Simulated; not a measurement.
# Ti2F3S, a composed functional: a self-consistent calculation at fixed positions

Program: an electronic-structure code (development build), plane waves with its own PAW datasets. The cell is a crystal's, with a point defect. It was generated, and needn't be a real material.

## Input

Lengths are in Å, energies in eV and positions fractional. Keys for the starting density, mixing and convergence are left out.

```yaml
crystal:
  lattice:
    - [-2.719414, 5.55691, 2.805857]
    - [2.645563, 0.034181, 2.663644]
    - [2.724954, 2.80383, -0.04521]
  atoms:
    - { symbol: Ti, position: [0.011158, 0.968268, 0.021954] }
    - { symbol: Ti, position: [0.496403, 0.51514, 0.965941] }
    - { symbol: F, position: [0.125915, 0.291454, 0.260819] }
    - { symbol: F, position: [0.624861, 0.884872, 0.252499] }
    - { symbol: S, position: [0.357361, 0.129591, 0.744147] }
    - { symbol: F, position: [0.897647, 0.631023, 0.721022] }
kpoints:
  mp_grid: { grid: [3, 6, 6], shift: [0.5, 0.5, 0.5] }
magnetization:
  spin_polarized: false
scf:
  occupations: { method: fermi_dirac }
  lower_state_search: "off"
hamiltonian:
  pseudopotentials: { kind: paw }
  xc:
    exchange: { pbe: { weight: 1.0, kappa: 0.547, mu: 0.1288 } }
    correlation: { pbe: { weight: 1.0, beta: 0.0611 } }
total_charge: -1
basis:
  ecutwfc: 420
```

## Result

- Free energy: -8216.3950 eV per cell, -1369.3992 eV per atom (its zero depends on the PAW datasets)
- Energy extrapolated to zero smearing: -8216.2216 eV per cell
- Valence electrons: 52
- k-points at the start of the run: 54
- Spin: not polarised

Electrons near each atom are the smooth valence density's integral over a sphere (radii in Å: Ti 1.40, F 0.96, S 1.32). The spheres may overlap, only waves up to 11 Å⁻¹ are summed, and the values aren't ionic charges.

| Atom | Electrons |
|---|---|
| Ti 1 | 11.03 |
| Ti 2 | 11.10 |
| F 3 | 6.72 |
| F 4 | 6.70 |
| S 5 | 5.84 |
| F 6 | 6.70 |

Long-wave Fourier components of the smooth valence density, as its integral over the cell times exp(-iG·r), in electrons:

| h k l | d, Å | Re | Im |
|---|---|---|---|
| 1 0 0 | 6.395 | 2.00 | -1.07 |
| 1 0 1 | 3.359 | -1.73 | -1.34 |
| 0 1 1 | 3.247 | -2.77 | -5.25 |
| 0 1 0 | 3.234 | 1.00 | 2.48 |
| 0 0 1 | 3.210 | 13.6 | -2.10 |
| 2 0 0 | 3.197 | 16.1 | -3.64 |
| 1 1 1 | 3.138 | 13.4 | 3.08 |
| 1 -1 0 | 3.087 | 16.9 | 0.86 |
| 2 0 1 | 2.782 | -4.54 | 0.29 |
| 1 1 0 | 2.720 | -3.35 | -1.12 |
| 1 -1 -1 | 2.702 | -3.39 | 1.58 |
| 1 0 -1 | 2.546 | 0.58 | -1.41 |
| 2 1 1 | 2.522 | -0.71 | -3.13 |
| 2 -1 0 | 2.475 | 2.15 | -8.69 |

This state isn't known to be the ground state.
